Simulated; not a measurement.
# Au2Al4, r2SCAN: a self-consistent calculation at fixed positions

Program: an electronic-structure code (development build), plane waves with its own PAW datasets. The cell is a crystal's, with a point defect. It was generated, and needn't be a real material.

## Input

Lengths are in Å, energies in eV and positions fractional. Keys for the starting density, mixing and convergence are left out.

```yaml
crystal:
  lattice:
    - [-2.937529, 0.001265, 2.997753]
    - [2.991849, -0.025775, 3.052073]
    - [-0.02704, 5.927097, -0.02451]
  atoms:
    - { symbol: Au, position: [0.991292, 0.993919, 0.993936] }
    - { symbol: Al, position: [0.494694, 0.498669, 0.503911] }
    - { symbol: Al, position: [0.974165, 0.505308, 0.2582] }
    - { symbol: Al, position: [0.472537, 0.023928, 0.742989] }
    - { symbol: Au, position: [0.999128, 0.516551, 0.765664] }
    - { symbol: Al, position: [0.500717, 0.988577, 0.259213] }
kpoints:
  mp_grid: { grid: [4, 4, 3], shift: [0.5, 0.0, 0.5] }
magnetization:
  spin_polarized: false
scf:
  occupations: { method: fermi_dirac }
  lower_state_search: "off"
hamiltonian:
  pseudopotentials: { kind: paw }
  xc: r2scan
basis:
  ecutwfc: 500
```

## Result

- Free energy: -28488.8197 eV per cell, -4748.1366 eV per atom (its zero depends on the PAW datasets)
- Energy extrapolated to zero smearing: -28488.7944 eV per cell
- Valence electrons: 50
- k-points at the start of the run: 24
- Spin: not polarised

Electrons near each atom are the smooth valence density's integral over a sphere (radii in Å: Au 1.40, Al 1.40). The spheres may overlap, only waves up to 11 Å⁻¹ are summed, and the values aren't ionic charges.

| Atom | Electrons |
|---|---|
| Au 1 | 18.31 |
| Al 2 | 2.53 |
| Al 3 | 2.15 |
| Al 4 | 2.19 |
| Au 5 | 18.13 |
| Al 6 | 2.16 |

Long-wave Fourier components of the smooth valence density, as its integral over the cell times exp(-iG·r), in electrons:

| h k l | d, Å | Re | Im |
|---|---|---|---|
| 0 0 1 | 5.927 | 15.9 | 15.2 |
| 0 1 0 | 4.273 | -0.04 | 2.03 |
| 1 0 0 | 4.196 | 26.7 | 0.84 |
| 0 1 -1 | 3.486 | 13.8 | 12.4 |
| 0 1 1 | 3.446 | 11.4 | -11.0 |
| 1 0 1 | 3.426 | 15.3 | 13.4 |
| 1 0 -1 | 3.424 | 14.9 | -12.0 |
| 1 1 0 | 3.025 | -0.92 | 2.17 |
| 1 -1 0 | 2.964 | -0.73 | -1.27 |
| 0 0 2 | 2.963 | -0.61 | 3.18 |
| 1 1 -1 | 2.703 | 10.4 | 10.9 |
| 1 1 1 | 2.685 | 8.09 | -8.74 |
| 1 -1 1 | 2.661 | 10.3 | -9.63 |
| 1 -1 -1 | 2.642 | 7.96 | 9.72 |

This state isn't known to be the ground state.
